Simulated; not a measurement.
# Ce2B2O8, PBE: a self-consistent calculation at fixed positions

Program: an electronic-structure code (development build), plane waves with its own PAW datasets. The cell is a known structure type with other elements put in, then strained and with its atoms displaced. It was generated, and needn't be a real material.

## Input

Lengths are in Å, energies in eV and positions fractional. Keys for the starting density, mixing and convergence are left out.

```yaml
crystal:
  lattice:
    - [-3.33647, 3.334999, 2.977636]
    - [3.349964, -3.326804, 2.983584]
    - [3.373922, 3.364256, -2.968433]
  atoms:
    - { symbol: Ce, position: [0.872957, 0.12588, 0.726435] }
    - { symbol: Ce, position: [0.093519, 0.863655, 0.263792] }
    - { symbol: B, position: [0.34977, 0.612309, 0.764748] }
    - { symbol: B, position: [0.638476, 0.408581, 0.280183] }
    - { symbol: O, position: [0.237556, 0.208762, 0.085026] }
    - { symbol: O, position: [0.230831, 0.650935, 0.949073] }
    - { symbol: O, position: [0.596972, 0.172691, 0.414415] }
    - { symbol: O, position: [0.21485, 0.26915, 0.609176] }
    - { symbol: O, position: [0.743245, 0.787007, 0.89856] }
    - { symbol: O, position: [0.809504, 0.710442, 0.435134] }
    - { symbol: O, position: [0.387433, 0.825591, 0.565797] }
    - { symbol: O, position: [0.82364, 0.376668, 0.081237] }
kpoints:
  mp_grid: { grid: [4, 4, 4], shift: [0.0, 0.0, 0.5] }
magnetization:
  spin_polarized: false
scf:
  occupations: { method: fermi_dirac }
  lower_state_search: "off"
hamiltonian:
  pseudopotentials: { kind: paw }
  xc: pbe
basis:
  ecutwfc: 420
```

## Result

- Free energy: -18007.5355 eV per cell, -1500.6280 eV per atom (its zero depends on the PAW datasets)
- Energy extrapolated to zero smearing: -18007.4115 eV per cell
- Valence electrons: 78
- k-points at the start of the run: 32
- Spin: not polarised

Electrons near each atom are the smooth valence density's integral over a sphere (radii in Å: Ce 1.40, B 1.15, O 0.95). The spheres may overlap, only waves up to 11 Å⁻¹ are summed, and the values aren't ionic charges.

| Atom | Electrons |
|---|---|
| Ce 1 | 9.82 |
| Ce 2 | 9.85 |
| B 3 | 3.78 |
| B 4 | 3.81 |
| O 5 | 5.59 |
| O 6 | 5.82 |
| O 7 | 5.69 |
| O 8 | 5.80 |
| O 9 | 5.62 |
| O 10 | 5.98 |
| O 11 | 5.65 |
| O 12 | 5.65 |

Long-wave Fourier components of the smooth valence density, as its integral over the cell times exp(-iG·r), in electrons:

| h k l | d, Å | Re | Im |
|---|---|---|---|
| 0 0 1 | 4.772 | -1.85 | 0.19 |
| 1 -1 0 | 4.719 | 1.23 | -0.38 |
| 0 1 0 | 4.470 | 5.79 | 1.06 |
| 1 0 0 | 4.459 | 7.01 | -0.08 |
| 1 0 -1 | 4.450 | 6.62 | -0.29 |
| 0 1 -1 | 4.447 | -8.64 | -0.93 |
| 1 -1 -1 | 3.362 | 20.2 | 0.84 |
| 1 -1 1 | 3.349 | -19.5 | 4.61 |
| 1 1 -1 | 2.981 | 1.42 | -0.58 |
| 0 1 1 | 2.698 | -7.36 | 0.87 |
| 1 0 1 | 2.693 | 7.02 | -2.41 |
| 1 0 -2 | 2.687 | 6.13 | 1.34 |
| 0 1 -2 | 2.683 | 9.31 | 2.50 |
| 1 -2 0 | 2.677 | 1.59 | 1.11 |

This state isn't known to be the ground state.
